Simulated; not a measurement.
# O2Ho2Se, PBE0: a self-consistent calculation at fixed positions

Program: an electronic-structure code (development build), plane waves with its own PAW datasets. The cell matches entry 2310836 of the Crystallography Open Database, at 1.044 times its volume per atom.

## Input

Lengths are in Å, energies in eV and positions fractional. Keys for the starting density, mixing and convergence are left out.

```yaml
crystal:
  lattice:
    - [3.861884, 0.0, 0.0]
    - [-1.930942, 3.344491, 0.0]
    - [0.0, 0.0, 6.863543]
  atoms:
    - { symbol: O, position: [0.3333, 0.6667, 0.62] }
    - { symbol: O, position: [0.6667, 0.3333, 0.38] }
    - { symbol: Ho, position: [0.3333, 0.6667, 0.29] }
    - { symbol: Ho, position: [0.6667, 0.3333, 0.71] }
    - { symbol: Se, position: [0.0, 0.0, 0.0] }
kpoints:
  mp_grid: { grid: [3, 3, 2], shift: [0, 0, 0] }
magnetization:
  spin_polarized: false
scf:
  occupations: { method: cold, width: 0.1061 }
hamiltonian:
  pseudopotentials: { kind: paw }
  xc: pbe0
basis:
  ecutwfc: 420
```

## Result

The hybrid ran on the mesh above. Its free energy and density were then corrected to a 5×5×3 mesh, by adding the change that a PBE run showed between the two meshes.

- Free energy: -29241.5182 eV per cell, -5848.3036 eV per atom (its zero depends on the PAW datasets)
- Valence electrons: 70
- Spin: not polarised

Electrons near each atom are the smooth valence density's integral over a sphere (radii in Å: O 0.95, Ho 1.40, Se 1.40). The spheres may overlap, only waves up to 11 Å⁻¹ are summed, and the values aren't ionic charges.

| Atom | Electrons |
|---|---|
| O 1 | 5.73 |
| O 2 | 5.73 |
| Ho 3 | 18.80 |
| Ho 4 | 18.80 |
| Se 5 | 15.22 |

Long-wave Fourier components of the smooth valence density, as its integral over the cell times exp(-iG·r), in electrons:

| h k l | d, Å | Re | Im |
|---|---|---|---|
| 0 0 1 | 6.864 | -2.91 | 0.00 |
| 0 0 2 | 3.432 | -13.0 | 0.00 |
| 0 1 0 | 3.345 | -7.63 | -0.01 |
| 1 0 0 | 3.345 | -7.62 | -0.01 |
| 1 -1 0 | 3.345 | -7.65 | 0.00 |
| 0 1 1 | 3.006 | 34.8 | 0.00 |
| 0 1 -1 | 3.006 | 0.65 | 0.00 |
| 1 0 1 | 3.006 | 0.66 | 0.00 |
| 1 0 -1 | 3.006 | 34.8 | 0.00 |
| 1 -1 1 | 3.006 | 34.8 | 0.00 |
| 1 -1 -1 | 3.006 | 0.66 | 0.01 |
| 0 1 2 | 2.395 | 16.0 | 0.03 |
| 0 1 -2 | 2.395 | 21.6 | -0.01 |
| 1 0 2 | 2.395 | 21.6 | 0.00 |

A later search on this cell and these settings reached a lower state, so the state above isn't the ground state.
